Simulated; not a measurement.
# Cs2Fe4S6, PBE: a self-consistent calculation at fixed positions

Program: an electronic-structure code (development build), plane waves with its own PAW datasets. The cell is strained, with displaced atoms. It was generated, and needn't be a real material.

## Input

Lengths are in Å, energies in eV and positions fractional. Keys for the starting density, mixing and convergence are left out.

```yaml
crystal:
  lattice:
    - [4.462637, 5.424171, -0.147727]
    - [4.636178, -5.566798, -0.065951]
    - [0.123053, 0.038705, -5.400976]
  atoms:
    - { symbol: Cs, position: [0.676493, 0.346778, 0.751443] }
    - { symbol: Cs, position: [0.325131, 0.686391, 0.231686] }
    - { symbol: Fe, position: [0.867251, 0.874876, 0.9988] }
    - { symbol: Fe, position: [0.134333, 0.140852, 0.521204] }
    - { symbol: Fe, position: [0.109606, 0.147322, 0.01489] }
    - { symbol: Fe, position: [0.863576, 0.867278, 0.499442] }
    - { symbol: S, position: [0.095779, 0.864273, 0.746465] }
    - { symbol: S, position: [0.887492, 0.132973, 0.248146] }
    - { symbol: S, position: [0.6312, 0.810724, 0.751093] }
    - { symbol: S, position: [0.365321, 0.174219, 0.213402] }
    - { symbol: S, position: [0.836799, 0.623645, 0.276918] }
    - { symbol: S, position: [0.162933, 0.382853, 0.735103] }
kpoints:
  mp_grid: { grid: [3, 3, 4], shift: [0.5, 0.0, 0.5] }
magnetization:
  spin_polarized: false
scf:
  occupations: { method: fermi_dirac }
  lower_state_search: "off"
hamiltonian:
  pseudopotentials: { kind: paw }
  xc: pbe
basis:
  ecutwfc: 420
```

## Result

- Free energy: -34682.7186 eV per cell, -2890.2265 eV per atom (its zero depends on the PAW datasets)
- Energy extrapolated to zero smearing: -34682.5911 eV per cell
- Valence electrons: 118
- k-points at the start of the run: 18
- Spin: not polarised

Electrons near each atom are the smooth valence density's integral over a sphere (radii in Å: Cs 1.40, Fe 1.40, S 1.32). The spheres may overlap, only waves up to 11 Å⁻¹ are summed, and the values aren't ionic charges.

| Atom | Electrons |
|---|---|
| Cs 1 | 6.71 |
| Cs 2 | 6.71 |
| Fe 3 | 16.34 |
| Fe 4 | 16.17 |
| Fe 5 | 16.57 |
| Fe 6 | 16.50 |
| S 7 | 5.62 |
| S 8 | 5.77 |
| S 9 | 5.52 |
| S 10 | 5.41 |
| S 11 | 5.38 |
| S 12 | 5.44 |

Long-wave Fourier components of the smooth valence density, as its integral over the cell times exp(-iG·r), in electrons:

| h k l | d, Å | Re | Im |
|---|---|---|---|
| 0 1 0 | 7.115 | 35.7 | -0.72 |
| 1 0 0 | 6.895 | 41.2 | 2.07 |
| 1 -1 0 | 5.493 | 56.0 | 4.16 |
| 0 0 1 | 5.396 | 0.67 | 0.80 |
| 1 1 0 | 4.544 | -2.49 | -0.92 |
| 0 1 1 | 4.355 | 2.54 | -2.45 |
| 1 0 1 | 4.346 | -2.61 | 0.33 |
| 0 1 -1 | 4.246 | -0.43 | -0.46 |
| 1 0 -1 | 4.159 | 2.88 | -0.49 |
| 1 -1 1 | 3.880 | 0.47 | 4.59 |
| 1 -1 -1 | 3.820 | -1.50 | 1.05 |
| 1 1 1 | 3.558 | 2.55 | -0.22 |
| 0 2 0 | 3.558 | -16.1 | 1.13 |
| 2 0 0 | 3.448 | -8.48 | 0.34 |

This state isn't known to be the ground state.
